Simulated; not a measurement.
# S8Au2Lu4, r2SCAN: a self-consistent calculation at fixed positions

Program: an electronic-structure code (development build), plane waves with its own PAW datasets. The cell is a known structure type with other elements put in, at an estimated volume, with no exact symmetry. It was generated, and needn't be a real material.

## Input

Lengths are in Å, energies in eV and positions fractional. Keys for the starting density, mixing and convergence are left out.

```yaml
crystal:
  lattice:
    - [-5.66171998, -0.07153685, 4.43749976]
    - [5.55831778, 0.01611986, 4.30517767]
    - [0.00202823, 6.88118043, 4.32786959]
  atoms:
    - { symbol: S, position: [0.958912, 0.528028, 0.76825] }
    - { symbol: S, position: [0.288753, 0.742238, 0.220901] }
    - { symbol: S, position: [0.251916, 0.207781, 0.257491] }
    - { symbol: S, position: [0.480354, 0.525979, 0.753289] }
    - { symbol: Au, position: [0.014236, 0.029636, 0.985769] }
    - { symbol: Au, position: [0.721642, 0.236934, 0.479026] }
    - { symbol: Lu, position: [0.948721, 0.852387, 0.482684] }
    - { symbol: Lu, position: [0.272026, 0.381383, 0.55709] }
    - { symbol: Lu, position: [0.579337, 0.164768, 0.94353] }
    - { symbol: Lu, position: [0.160017, 0.563907, 0.027842] }
    - { symbol: S, position: [0.76346, 0.067132, 0.234899] }
    - { symbol: S, position: [0.351642, 0.031479, 0.813189] }
    - { symbol: S, position: [0.872458, 0.016774, 0.691392] }
    - { symbol: S, position: [0.737712, 0.570646, 0.301245] }
kpoints:
  mp_grid: { grid: [3, 3, 3], shift: [0.0, 0.0, 0.5] }
magnetization:
  spin_polarized: false
scf:
  occupations: { method: fermi_dirac, width: 0.0109 }
  lower_state_search: "off"
hamiltonian:
  pseudopotentials: { kind: paw }
  xc: r2scan
basis:
  ecutwfc: 500
```

## Result

- Free energy: -92565.8943 eV per cell, -6611.8496 eV per atom (its zero depends on the PAW datasets)
- Energy extrapolated to zero smearing: -92565.8913 eV per cell
- Valence electrons: 186
- k-points at the start of the run: 14
- Spin: not polarised

Electrons near each atom are the smooth valence density's integral over a sphere (radii in Å: S 1.32, Au 1.40, Lu 1.40). The spheres may overlap, only waves up to 11 Å⁻¹ are summed, and the values aren't ionic charges.

| Atom | Electrons |
|---|---|
| S 1 | 5.35 |
| S 2 | 5.35 |
| S 3 | 5.36 |
| S 4 | 5.31 |
| Au 5 | 17.87 |
| Au 6 | 17.86 |
| Lu 7 | 22.93 |
| Lu 8 | 22.59 |
| Lu 9 | 22.79 |
| Lu 10 | 22.66 |
| S 11 | 5.28 |
| S 12 | 5.53 |
| S 13 | 5.42 |
| S 14 | 5.31 |

Long-wave Fourier components of the smooth valence density, as its integral over the cell times exp(-iG·r), in electrons:

| h k l | d, Å | Re | Im |
|---|---|---|---|
| 0 0 1 | 6.908 | 0.32 | 8.34 |
| 1 0 0 | 6.275 | 23.3 | -7.92 |
| 1 0 1 | 6.178 | -3.95 | -26.0 |
| 0 1 0 | 6.114 | 6.66 | -26.9 |
| 0 1 1 | 6.113 | 21.8 | 0.10 |
| 1 -1 0 | 5.608 | 0.21 | 1.83 |
| 1 -1 -1 | 4.387 | -39.1 | -1.27 |
| 1 1 1 | 4.370 | -8.45 | -9.97 |
| 1 -1 1 | 4.322 | -37.1 | 6.97 |
| 1 0 -1 | 3.878 | -9.52 | -5.95 |
| 0 1 -1 | 3.817 | -4.80 | 0.35 |
| 0 1 2 | 3.816 | 12.8 | 7.46 |
| 1 0 2 | 3.809 | -2.95 | -13.9 |
| 1 1 0 | 3.714 | 18.3 | 68.7 |

This state isn't known to be the ground state.
